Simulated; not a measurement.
# Pr2B6Cr2, PBE: a self-consistent calculation at fixed positions

Program: an electronic-structure code (development build), plane waves with its own PAW datasets. The cell is a known structure type with other elements put in, at an estimated volume. It was generated, and needn't be a real material.

## Input

Lengths are in Å, energies in eV and positions fractional. Keys for the starting density, mixing and convergence are left out.

```yaml
crystal:
  lattice:
    - [5.304181, 0.0, 0.0]
    - [-2.65209, 4.593557, 0.0]
    - [0.0, 0.0, 4.927562]
  atoms:
    - { symbol: Pr, position: [0.3333, 0.6667, 0.75] }
    - { symbol: Pr, position: [0.6666, 0.3333, 0.25] }
    - { symbol: B, position: [0.19322, 0.3864, 0.25] }
    - { symbol: B, position: [0.80682, 0.19322, 0.75] }
    - { symbol: B, position: [0.6136, 0.80682, 0.25] }
    - { symbol: B, position: [0.80678, 0.6136, 0.75] }
    - { symbol: B, position: [0.19318, 0.80678, 0.25] }
    - { symbol: B, position: [0.3864, 0.19318, 0.75] }
    - { symbol: Cr, position: [0.0, 0.0, 0.0] }
    - { symbol: Cr, position: [0.0, 0.0, 0.5] }
kpoints:
  mp_grid: { grid: [4, 4, 4], shift: [0.0, 0.0, 0.5] }
magnetization:
  spin_polarized: false
scf:
  occupations: { method: fermi_dirac }
  lower_state_search: "off"
hamiltonian:
  pseudopotentials: { kind: paw }
  xc: pbe
basis:
  ecutwfc: 420
```

## Result

- Free energy: -21560.7870 eV per cell, -2156.0787 eV per atom (its zero depends on the PAW datasets)
- Energy extrapolated to zero smearing: -21560.5634 eV per cell
- Valence electrons: 72
- k-points at the start of the run: 20
- Spin: not polarised

Electrons near each atom are the smooth valence density's integral over a sphere (radii in Å: Pr 1.40, B 1.15, Cr 1.40). The spheres may overlap, only waves up to 11 Å⁻¹ are summed, and the values aren't ionic charges.

| Atom | Electrons |
|---|---|
| Pr 1 | 10.59 |
| Pr 2 | 10.59 |
| B 3 | 2.72 |
| B 4 | 2.72 |
| B 5 | 2.72 |
| B 6 | 2.72 |
| B 7 | 2.72 |
| B 8 | 2.72 |
| Cr 9 | 14.11 |
| Cr 10 | 14.11 |

Long-wave Fourier components of the smooth valence density, as its integral over the cell times exp(-iG·r), in electrons:

| h k l | d, Å | Re | Im |
|---|---|---|---|
| 0 1 0 | 4.594 | 14.2 | 0.00 |
| 1 0 0 | 4.594 | 14.2 | 0.00 |
| 1 -1 0 | 4.594 | 14.2 | 0.00 |
| 0 1 1 | 3.360 | -7.40 | 0.00 |
| 0 1 -1 | 3.360 | 7.40 | 0.00 |
| 1 0 1 | 3.360 | 7.40 | 0.00 |
| 1 0 -1 | 3.360 | -7.40 | 0.00 |
| 1 -1 1 | 3.360 | -7.40 | 0.00 |
| 1 -1 -1 | 3.360 | 7.40 | 0.00 |
| 1 1 0 | 2.652 | 24.3 | 0.00 |
| 1 -2 0 | 2.652 | 24.3 | 0.00 |
| 2 -1 0 | 2.652 | 24.3 | 0.01 |
| 0 0 2 | 2.464 | 2.93 | 0.00 |
| 0 2 0 | 2.297 | 9.68 | 0.00 |

This state isn't known to be the ground state.
